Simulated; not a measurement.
# Cu6Sn2, a composed functional: a self-consistent calculation at fixed positions

Program: an electronic-structure code (development build), plane waves with its own PAW datasets. The cell matches entry 1524122 of the Crystallography Open Database, at 1.015 times its volume per atom.

## Input

Lengths are in Å, energies in eV and positions fractional. Keys for the starting density, mixing and convergence are left out.

```yaml
crystal:
  lattice:
    - [5.517359, 0.0, 0.0]
    - [0.0, 4.341529, 0.0]
    - [0.0, 0.0, 4.763622]
  atoms:
    - { symbol: Cu, position: [0.0, 0.5, 0.667] }
    - { symbol: Cu, position: [0.5, 0.0, 0.333] }
    - { symbol: Sn, position: [0.0, 0.0, 0.333] }
    - { symbol: Sn, position: [0.5, 0.5, 0.667] }
    - { symbol: Cu, position: [0.25, 0.0, 0.833] }
    - { symbol: Cu, position: [0.75, 0.0, 0.833] }
    - { symbol: Cu, position: [0.75, 0.5, 0.167] }
    - { symbol: Cu, position: [0.25, 0.5, 0.167] }
kpoints:
  mp_grid: { grid: [3, 4, 4], shift: [0.0, 0.0, 0.0] }
magnetization:
  spin_polarized: false
scf:
  occupations: { method: fermi_dirac }
  lower_state_search: "off"
hamiltonian:
  pseudopotentials: { kind: paw }
  xc: { exchange: r2scan, correlation: pbe }
basis:
  ecutwfc: 500
```

## Result

- Free energy: -51860.0632 eV per cell, -6482.5079 eV per atom (its zero depends on the PAW datasets)
- Energy extrapolated to zero smearing: -51860.0224 eV per cell
- Valence electrons: 142
- k-points at the start of the run: 18
- Spin: not polarised

Electrons near each atom are the smooth valence density's integral over a sphere (radii in Å: Cu 1.40, Sn 1.40). The spheres may overlap, only waves up to 11 Å⁻¹ are summed, and the values aren't ionic charges.

| Atom | Electrons |
|---|---|
| Cu 1 | 18.64 |
| Cu 2 | 18.64 |
| Sn 3 | 12.43 |
| Sn 4 | 12.43 |
| Cu 5 | 18.64 |
| Cu 6 | 18.64 |
| Cu 7 | 18.64 |
| Cu 8 | 18.64 |

Long-wave Fourier components of the smooth valence density, as its integral over the cell times exp(-iG·r), in electrons:

| h k l | d, Å | Re | Im |
|---|---|---|---|
| 0 0 1 | 4.764 | 6.00 | 0.00 |
| 1 0 1 | 3.606 | 0.00 | 10.9 |
| 1 0 -1 | 3.606 | 0.00 | -10.9 |
| 1 1 0 | 3.412 | -12.7 | 0.00 |
| 1 -1 0 | 3.412 | -12.7 | 0.00 |
| 0 1 1 | 3.209 | 0.00 | 11.1 |
| 0 1 -1 | 3.209 | 0.00 | -11.1 |
| 1 1 1 | 2.774 | 6.44 | 0.00 |
| 1 1 -1 | 2.774 | 6.44 | 0.00 |
| 1 -1 1 | 2.774 | 6.44 | 0.00 |
| 1 -1 -1 | 2.774 | 6.44 | 0.00 |
| 2 0 0 | 2.759 | -12.9 | 0.00 |
| 2 0 1 | 2.387 | -45.0 | 0.00 |
| 2 0 -1 | 2.387 | -45.0 | 0.00 |

This state isn't known to be the ground state.
